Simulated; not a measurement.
# Ca3NAs, PBE: a self-consistent calculation at fixed positions

Program: an electronic-structure code (development build), plane waves with its own PAW datasets. The cell is a known structure type with other elements put in, then strained and with its atoms displaced. It was generated, and needn't be a real material.

## Input

Lengths are in Å, energies in eV and positions fractional. Keys for the starting density, mixing and convergence are left out.

```yaml
crystal:
  lattice:
    - [4.638964, -0.125381, 0.171003]
    - [-0.125381, 5.052703, -0.070522]
    - [0.171003, -0.070522, 4.68725]
  atoms:
    - { symbol: Ca, position: [0.005963, 0.493858, 0.470506] }
    - { symbol: Ca, position: [0.515974, 0.0227, 0.470599] }
    - { symbol: Ca, position: [0.482874, 0.498312, 0.982416] }
    - { symbol: "N", position: [0.506838, 0.492522, 0.480201] }
    - { symbol: As, position: [0.024485, 0.997438, 0.987328] }
kpoints:
  mp_grid: { grid: [4, 4, 4], shift: [0.0, 0.0, 0.5] }
magnetization:
  spin_polarized: false
scf:
  occupations: { method: fermi_dirac }
  lower_state_search: "off"
hamiltonian:
  pseudopotentials: { kind: paw }
  xc: pbe
basis:
  ecutwfc: 420
```

## Result

- Free energy: -10695.7890 eV per cell, -2139.1578 eV per atom (its zero depends on the PAW datasets)
- Energy extrapolated to zero smearing: -10695.7879 eV per cell
- Valence electrons: 50
- k-points at the start of the run: 32
- Spin: not polarised

Electrons near each atom are the smooth valence density's integral over a sphere (radii in Å: Ca 1.40, N 1.02, As 1.40). The spheres may overlap, only waves up to 11 Å⁻¹ are summed, and the values aren't ionic charges.

| Atom | Electrons |
|---|---|
| Ca 1 | 8.62 |
| Ca 2 | 8.51 |
| Ca 3 | 8.60 |
| N 4 | 4.81 |
| As 5 | 13.97 |

Long-wave Fourier components of the smooth valence density, as the integral over the cell of the density times exp(-iG·r), in electrons:

| h k l | d, Å | Re | Im |
|---|---|---|---|
| 0 1 0 | 5.046 | 0.49 | -1.50 |
| 0 0 1 | 4.677 | 0.76 | -1.51 |
| 1 0 0 | 4.625 | 0.49 | -2.08 |
| 1 -1 0 | 3.498 | 8.75 | -1.43 |
| 0 1 -1 | 3.476 | 9.16 | 0.71 |
| 1 0 1 | 3.414 | 8.92 | -2.24 |
| 0 1 1 | 3.386 | 8.52 | 2.09 |
| 1 1 0 | 3.327 | 8.65 | 0.71 |
| 1 0 -1 | 3.176 | 7.86 | -3.37 |
| 1 -1 1 | 2.904 | 22.5 | 1.96 |
| 1 1 1 | 2.757 | 21.7 | 0.88 |
| 1 -1 -1 | 2.708 | 21.1 | -3.74 |
| 1 1 -1 | 2.668 | 20.6 | -4.60 |
| 0 2 0 | 2.523 | 26.0 | -0.28 |

This state isn't known to be the ground state.
